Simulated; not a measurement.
# O10Sr2CsTa3, r2SCAN: a self-consistent calculation at fixed positions

Program: an electronic-structure code (development build), plane waves with its own PAW datasets. The cell is strained, with displaced atoms. It was generated, and needn't be a real material.

## Input

Lengths are in Å, energies in eV and positions fractional. Keys for the starting density, mixing and convergence are left out.

```yaml
crystal:
  lattice:
    - [3.90469263, 0.00202317, -0.00042439]
    - [0.00202317, 3.9082465, 0.00836667]
    - [-0.00169101, 0.03333773, 15.55864433]
  atoms:
    - { symbol: O, position: [0.00859174, 0.50426226, 0.25295702] }
    - { symbol: O, position: [0.49422274, 0.0069081, 0.25496779] }
    - { symbol: O, position: [0.00172204, 0.49952841, 0.74137789] }
    - { symbol: O, position: [0.49075642, 0.01792189, 0.75297391] }
    - { symbol: Sr, position: [0.49376683, 0.46812771, 0.13219738] }
    - { symbol: Sr, position: [0.49769123, 0.50203117, 0.86146174] }
    - { symbol: O, position: [0.01593417, 0.01909419, 0.39129143] }
    - { symbol: O, position: [0.96320618, 0.99480852, 0.61066705] }
    - { symbol: Cs, position: [0.50360297, 0.47130527, 0.48721435] }
    - { symbol: Ta, position: [0.0132558, 0.00647725, 0.29196974] }
    - { symbol: Ta, position: [0.00136075, 0.02210932, 0.71628283] }
    - { symbol: O, position: [0.99747289, 0.99938824, 0.12866829] }
    - { symbol: O, position: [0.99025875, 0.02689029, 0.87668846] }
    - { symbol: O, position: [0.97667675, 0.50007385, 0.00163244] }
    - { symbol: O, position: [0.49525665, 0.01091687, 0.99100944] }
    - { symbol: Ta, position: [0.0111541, 0.99611686, 0.00853416] }
kpoints:
  mp_grid: { grid: [5, 5, 2], shift: [0.5, 0.5, 0.0] }
magnetization:
  spin_polarized: false
scf:
  occupations: { method: fermi_dirac }
  lower_state_search: "off"
hamiltonian:
  pseudopotentials: { kind: paw }
  xc: r2scan
basis:
  ecutwfc: 500
```

## Result

- Free energy: -48336.6750 eV per cell, -3021.0422 eV per atom (its zero depends on the PAW datasets)
- Energy extrapolated to zero smearing: -48336.6750 eV per cell
- Valence electrons: 128
- k-points at the start of the run: 26
- Spin: not polarised

Electrons near each atom are the smooth valence density's integral over a sphere (radii in Å: O 0.95, Sr 1.40, Cs 1.40, Ta 1.40). The spheres may overlap, only waves up to 11 Å⁻¹ are summed, and the values aren't ionic charges.

| Atom | Electrons |
|---|---|
| O 1 | 5.78 |
| O 2 | 5.79 |
| O 3 | 5.84 |
| O 4 | 5.81 |
| Sr 5 | 8.04 |
| Sr 6 | 8.04 |
| O 7 | 6.15 |
| O 8 | 5.93 |
| Cs 9 | 6.69 |
| Ta 10 | 12.84 |
| Ta 11 | 12.43 |
| O 12 | 5.81 |
| O 13 | 5.73 |
| O 14 | 5.87 |
| O 15 | 5.86 |
| Ta 16 | 12.19 |

Long-wave Fourier components of the smooth valence density, as the integral over the cell of the density times exp(-iG·r), in electrons:

| h k l | d, Å | Re | Im |
|---|---|---|---|
| 0 0 1 | 15.559 | 21.4 | -0.69 |
| 0 0 2 | 7.779 | -13.6 | 1.62 |
| 0 0 3 | 5.186 | 14.2 | -3.39 |
| 0 1 0 | 3.908 | 28.8 | -5.58 |
| 1 0 0 | 3.905 | 28.6 | -0.71 |
| 0 0 4 | 3.890 | 20.8 | -0.70 |
| 0 1 1 | 3.794 | 0.88 | -0.12 |
| 1 0 -1 | 3.787 | 1.94 | 0.27 |
| 1 0 1 | 3.787 | -2.17 | -0.91 |
| 0 1 -1 | 3.787 | -0.02 | -0.03 |
| 0 1 2 | 3.498 | -5.95 | 1.65 |
| 1 0 -2 | 3.490 | -7.96 | 3.84 |
| 1 0 2 | 3.489 | -4.87 | -0.48 |
| 0 1 -2 | 3.486 | -6.70 | 0.37 |

This state isn't known to be the ground state.
